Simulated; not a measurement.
# HgPd, a composed functional: a self-consistent calculation at fixed positions

Program: an electronic-structure code (development build), plane waves with its own PAW datasets. The cell is a known structure type with other elements put in, then strained and with its atoms displaced. It was generated, and needn't be a real material.

## Input

Lengths are in Å, energies in eV and positions fractional. Keys for the starting density, mixing and convergence are left out.

```yaml
crystal:
  lattice:
    - [0.041459, 2.995908, 2.827546]
    - [2.905595, 0.137281, 2.731724]
    - [2.98179, 2.976281, 0.061086]
  atoms:
    - { symbol: Hg, position: [0.992814, 0.999509, 0.002943] }
    - { symbol: Pd, position: [0.516556, 0.494744, 0.499882] }
kpoints:
  mp_grid: { grid: [5, 6, 6], shift: [0.5, 0.5, 0.0] }
magnetization:
  spin_polarized: false
scf:
  occupations: { method: gaussian, width: 0.0204 }
  lower_state_search: "off"
hamiltonian:
  pseudopotentials: { kind: paw }
  xc:
    exchange: { pbe: { weight: 1.0, kappa: 0.67, mu: 0.1842 } }
    correlation: pbe
basis:
  ecutwfc: 420
```

## Result

- Free energy: -20694.7089 eV per cell, -10347.3544 eV per atom (its zero depends on the PAW datasets)
- Energy extrapolated to zero smearing: -20694.7087 eV per cell
- Valence electrons: 38
- k-points at the start of the run: 90
- Spin: not polarised

Electrons near each atom are the smooth valence density's integral over a sphere (radii in Å: Hg 1.40, Pd 1.40). The spheres may overlap, only waves up to 11 Å⁻¹ are summed, and the values aren't ionic charges.

| Atom | Electrons |
|---|---|
| Hg 1 | 18.54 |
| Pd 2 | 17.06 |

Long-wave Fourier components of the smooth valence density, as its integral over the cell times exp(-iG·r), in electrons:

| h k l | d, Å | Re | Im |
|---|---|---|---|
| 1 1 1 | 3.392 | 0.99 | 1.31 |
| 1 0 0 | 3.334 | 1.01 | 1.93 |
| 0 0 1 | 3.294 | 0.94 | -0.26 |
| 0 1 0 | 3.183 | 0.91 | -0.36 |
| 0 1 1 | 2.921 | 23.5 | 0.20 |
| 1 0 1 | 2.912 | 23.4 | -0.85 |
| 1 1 0 | 2.746 | 22.2 | -0.21 |
| 1 1 2 | 2.106 | 16.4 | -0.46 |
| 2 1 1 | 2.056 | 15.7 | -0.74 |
| 1 -1 0 | 2.022 | 15.4 | -0.70 |
| 1 0 -1 | 2.015 | 15.4 | -0.29 |
| 1 2 1 | 1.987 | 15.1 | -0.02 |
| 0 1 -1 | 1.944 | 14.6 | 0.39 |
| 2 1 2 | 1.793 | 0.29 | 1.44 |

This state isn't known to be the ground state.
